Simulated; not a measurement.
# Y2Tl2, HSE06: a self-consistent calculation at fixed positions

Program: an electronic-structure code (development build), plane waves with its own PAW datasets. The cell is strained, with displaced atoms. It was generated, and needn't be a real material.

## Input

Lengths are in Å, energies in eV and positions fractional. Keys for the starting density, mixing and convergence are left out.

```yaml
crystal:
  lattice:
    - [7.465224, 0.066964, 0.074227]
    - [0.033482, 3.757631, 0.035371]
    - [0.037114, 0.035371, 3.82496]
  atoms:
    - { symbol: "Y", position: [0.258004, 0.502702, 0.460803] }
    - { symbol: "Y", position: [0.746502, 0.474466, 0.469441] }
    - { symbol: Tl, position: [0.976794, 0.027242, 0.023831] }
    - { symbol: Tl, position: [0.473752, 0.034325, 0.998851] }
kpoints:
  mp_grid: { grid: [2, 3, 3], shift: [0, 0, 0] }
magnetization:
  spin_polarized: false
scf:
  occupations: { method: gaussian, width: 0.2121 }
hamiltonian:
  pseudopotentials: { kind: paw }
  xc: hse06
basis:
  ecutwfc: 420
```

## Result

The hybrid ran on the mesh above. Its free energy and density were then corrected to a 3×5×5 mesh, by adding the change that a PBE run showed between the two meshes.

- Free energy: -30599.0134 eV per cell, -7649.7534 eV per atom (its zero depends on the PAW datasets)
- Valence electrons: 48
- k-points at the start of the run: 10
- Spin: not polarised

Electrons near each atom are the smooth valence density's integral over a sphere (radii in Å: Y 1.40, Tl 1.40). The spheres may overlap, only waves up to 11 Å⁻¹ are summed, and the values aren't ionic charges.

| Atom | Electrons |
|---|---|
| Y 1 | 8.81 |
| Y 2 | 8.80 |
| Tl 3 | 11.45 |
| Tl 4 | 11.48 |

Long-wave Fourier components of the smooth valence density, as its integral over the cell times exp(-iG·r), in electrons:

| h k l | d, Å | Re | Im |
|---|---|---|---|
| 1 0 0 | 7.463 | -0.65 | -0.21 |
| 0 0 1 | 3.824 | 4.38 | -4.14 |
| 0 1 0 | 3.757 | 3.91 | -4.25 |
| 2 0 0 | 3.732 | 3.37 | 5.63 |
| 1 0 1 | 3.430 | 0.22 | -1.37 |
| 1 1 0 | 3.380 | 1.48 | 0.29 |
| 1 0 -1 | 3.377 | 0.49 | 0.89 |
| 1 -1 0 | 3.332 | -0.45 | -0.41 |
| 0 1 1 | 2.705 | 20.4 | -0.60 |
| 2 0 1 | 2.697 | 20.6 | 4.60 |
| 2 1 0 | 2.671 | 20.8 | 1.80 |
| 0 1 -1 | 2.655 | 20.4 | -2.73 |
| 2 0 -1 | 2.645 | 19.5 | 2.26 |
| 2 -1 0 | 2.624 | 18.9 | 4.81 |

This state isn't known to be the ground state.
